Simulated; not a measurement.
# YbInAu, PBE +U with spin-orbit coupling: a self-consistent calculation at fixed positions

Program: an electronic-structure code (development build), plane waves with its own PAW datasets. The cell is a known structure type with other elements put in, at an estimated volume. It was generated, and needn't be a real material.

## Input

Lengths are in Å, energies in eV and positions fractional. Keys for the starting density, mixing and convergence are left out.

```yaml
crystal:
  lattice:
    - [0.0, 3.369247, 3.369247]
    - [3.369247, 0.0, 3.369247]
    - [3.369247, 3.369247, 0.0]
  atoms:
    - { symbol: Yb, position: [0.25, 0.25, 0.25] }
    - { symbol: In, position: [0.5, 0.5, 0.5] }
    - { symbol: Au, position: [0.0, 0.0, 0.0] }
kpoints:
  mp_grid: { grid: [5, 5, 5], shift: [0.0, 0.0, 0.0] }
magnetization:
  noncollinear: true
  spin_orbit: true
scf:
  occupations: { method: fermi_dirac }
hamiltonian:
  pseudopotentials: { kind: paw_fr }
  xc: pbe
  hubbard:
    projectors: all-electron-ortho-atomic
    sites: [{ species: Yb, l: f, u_eff: 4.66 }]
basis:
  ecutwfc: 420
```

## Result

- Free energy: -32597.3402 eV per cell, -10865.7801 eV per atom (its zero depends on the PAW datasets)
- Energy extrapolated to zero smearing: -32597.3074 eV per cell
- Valence electrons: 56
- k-points at the start of the run: 10
- Spin: spinor wavefunctions, with every site's spin moment under 0.01 μB

Electrons near each atom are the smooth valence density's integral over a sphere (radii in Å: Yb 1.40, In 1.40, Au 1.40). The spheres may overlap, only waves up to 11 Å⁻¹ are summed, and the values aren't ionic charges.

| Atom | Electrons |
|---|---|
| Yb 1 | 22.28 |
| In 2 | 11.50 |
| Au 3 | 17.83 |

Eigenvalues of the Hubbard occupation matrices (spin and orbital together):

- Yb 1 4f: 0.98 0.98 0.98 0.98 0.98 0.98 0.99 0.99 0.99 0.99 1.00 1.00 1.00 1.00

Long-wave Fourier components of the smooth valence density, as the integral over the cell of the density times exp(-iG·r), in electrons:

| h k l | d, Å | Re | Im |
|---|---|---|---|
| 0 0 1 | 3.890 | 4.98 | -18.7 |
| 0 1 0 | 3.890 | 4.98 | -18.7 |
| 1 0 0 | 3.890 | 4.98 | -18.7 |
| 1 1 1 | 3.890 | 4.98 | 18.7 |
| 0 1 1 | 3.369 | 3.52 | 0.00 |
| 1 0 1 | 3.369 | 3.52 | 0.00 |
| 1 1 0 | 3.369 | 3.52 | 0.00 |
| 0 1 -1 | 2.382 | 29.1 | 0.00 |
| 1 0 -1 | 2.382 | 29.1 | 0.00 |
| 1 1 2 | 2.382 | 29.1 | 0.00 |
| 1 2 1 | 2.382 | 29.1 | 0.00 |
| 1 -1 0 | 2.382 | 29.1 | 0.00 |
| 2 1 1 | 2.382 | 29.1 | 0.00 |
| 2 2 1 | 2.032 | 2.35 | -12.1 |

This state isn't known to be the ground state.
